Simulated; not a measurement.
# Ba2Ti2O6, r2SCAN: a self-consistent calculation at fixed positions

Program: an electronic-structure code (development build), plane waves with its own PAW datasets. The cell matches entry 9014756 of the Crystallography Open Database, at 1.016 times its volume per atom.

## Input

Lengths are in Å, energies in eV and positions fractional. Keys for the starting density, mixing and convergence are left out.

```yaml
crystal:
  lattice:
    - [4.03555739, 0.01037429, 4.02513284]
    - [0.01039439, 4.02515295, 0.0]
    - [4.01476861, -0.01037429, -4.02513284]
  atoms:
    - { symbol: Ba, position: [0.0, 0.0, 0.0] }
    - { symbol: Ba, position: [0.5, 0.0, 0.5] }
    - { symbol: Ti, position: [0.486, 0.486, 0.0] }
    - { symbol: Ti, position: [0.986, 0.486, 0.5] }
    - { symbol: O, position: [0.26345, 0.5084, 0.24495] }
    - { symbol: O, position: [0.76345, 0.5084, 0.74495] }
    - { symbol: O, position: [0.26345, 0.5084, 0.75505] }
    - { symbol: O, position: [0.76345, 0.5084, 0.25505] }
    - { symbol: O, position: [0.0084, 0.0185, 0.5] }
    - { symbol: O, position: [0.5084, 0.0185, 0.0] }
kpoints:
  mp_grid: { grid: [3, 5, 3], shift: [0.5, 0.5, 0.0] }
magnetization:
  spin_polarized: false
scf:
  occupations: { method: gaussian, width: 0.0188 }
hamiltonian:
  pseudopotentials: { kind: paw }
  xc: r2scan
basis:
  ecutwfc: 500
```

## Result

- Free energy: -20367.6682 eV per cell, -2036.7668 eV per atom (its zero depends on the PAW datasets)
- Energy extrapolated to zero smearing: -20367.6682 eV per cell
- Valence electrons: 80
- k-points at the start of the run: 16
- Spin: not polarised

Electrons near each atom are the smooth valence density's integral over a sphere (radii in Å: Ba 1.40, Ti 1.40, O 0.95). The spheres may overlap, only waves up to 11 Å⁻¹ are summed, and the values aren't ionic charges.

| Atom | Electrons |
|---|---|
| Ba 1 | 7.43 |
| Ba 2 | 7.43 |
| Ti 3 | 11.80 |
| Ti 4 | 11.80 |
| O 5 | 5.74 |
| O 6 | 5.74 |
| O 7 | 5.74 |
| O 8 | 5.74 |
| O 9 | 5.74 |
| O 10 | 5.74 |

Long-wave Fourier components of the smooth valence density, as its integral over the cell times exp(-iG·r), in electrons:

| h k l | d, Å | Re | Im |
|---|---|---|---|
| 0 1 0 | 4.025 | -17.1 | -1.67 |
| 1 0 -1 | 4.025 | -17.1 | -1.67 |
| 1 0 1 | 4.025 | -17.1 | -1.67 |
| 1 1 -1 | 2.850 | 11.1 | 4.53 |
| 1 1 1 | 2.850 | 11.1 | 4.53 |
| 2 0 0 | 2.850 | 11.1 | 4.53 |
| 1 -1 -1 | 2.842 | 11.1 | 0.00 |
| 1 -1 1 | 2.842 | 11.1 | 0.00 |
| 0 0 2 | 2.842 | 11.1 | 0.00 |
| 2 1 0 | 2.330 | 14.2 | -7.97 |
| 0 1 2 | 2.322 | 14.3 | -2.67 |
| 0 1 -2 | 2.322 | 14.3 | -2.67 |
| 2 -1 0 | 2.322 | 14.3 | -2.67 |
| 0 2 0 | 2.013 | 29.6 | -1.09 |

This state isn't known to be the ground state.
